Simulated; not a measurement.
# PdLi2Pt2, a composed functional: a self-consistent calculation at fixed positions

Program: an electronic-structure code (development build), plane waves with its own PAW datasets. The cell is a known structure type with other elements put in, at an estimated volume. It was generated, and needn't be a real material.

## Input

Lengths are in Å, energies in eV and positions fractional. Keys for the starting density, mixing and convergence are left out.

```yaml
crystal:
  lattice:
    - [0.0, 3.301694, 0.0]
    - [4.150701, 0.0, 0.0]
    - [2.07535, 1.650847, -5.190595]
  atoms:
    - { symbol: Pd, position: [0.0, 0.0, 0.0] }
    - { symbol: Li, position: [0.265, 0.265, 0.47] }
    - { symbol: Li, position: [0.735, 0.735, 0.53] }
    - { symbol: Pt, position: [0.643, 0.143, 0.714] }
    - { symbol: Pt, position: [0.357, 0.857, 0.286] }
kpoints:
  mp_grid: { grid: [4, 3, 2], shift: [0, 0, 0] }
magnetization:
  spin_polarized: false
scf:
  occupations: { method: methfessel_paxton, width: 0.0375 }
hamiltonian:
  pseudopotentials: { kind: paw }
  xc:
    exchange: pbe
    correlation: pbe
    exx: { coeff: 0.495, omega: 0.157 }
basis:
  ecutwfc: 420
```

## Result

The hybrid ran on the mesh above. Its free energy and density were then corrected to a 6×5×4 mesh, by adding the change that a PBE run showed between the two meshes.

- Free energy: -32435.6950 eV per cell, -6487.1390 eV per atom (its zero depends on the PAW datasets)
- Valence electrons: 60
- k-points at the start of the run: 14
- Spin: not polarised

Electrons near each atom are the smooth valence density's integral over a sphere (radii in Å: Pd 1.40, Li 1.40, Pt 1.40). The spheres may overlap, only waves up to 11 Å⁻¹ are summed, and the values aren't ionic charges.

| Atom | Electrons |
|---|---|
| Pd 1 | 18.57 |
| Li 2 | 4.67 |
| Li 3 | 4.67 |
| Pt 4 | 17.71 |
| Pt 5 | 17.71 |

Long-wave Fourier components of the smooth valence density, as its integral over the cell times exp(-iG·r), in electrons:

| h k l | d, Å | Re | Im |
|---|---|---|---|
| 0 0 1 | 5.191 | 3.81 | 0.00 |
| 0 1 1 | 3.854 | 29.6 | 0.00 |
| 0 1 0 | 3.854 | 29.6 | 0.00 |
| 1 0 0 | 3.146 | -2.46 | 0.00 |
| 1 0 1 | 3.146 | -2.47 | 0.00 |
| 0 1 2 | 2.658 | -6.04 | 0.00 |
| 0 1 -1 | 2.658 | -6.04 | 0.00 |
| 0 0 2 | 2.595 | -3.41 | 0.00 |
| 1 1 1 | 2.584 | -5.14 | 0.00 |
| 1 -1 0 | 2.584 | -5.13 | 0.00 |
| 1 0 2 | 2.389 | 25.8 | 0.00 |
| 1 0 -1 | 2.389 | 25.8 | 0.00 |
| 1 1 0 | 2.313 | 9.57 | 0.00 |
| 1 1 2 | 2.313 | 9.57 | 0.00 |

This state isn't known to be the ground state.
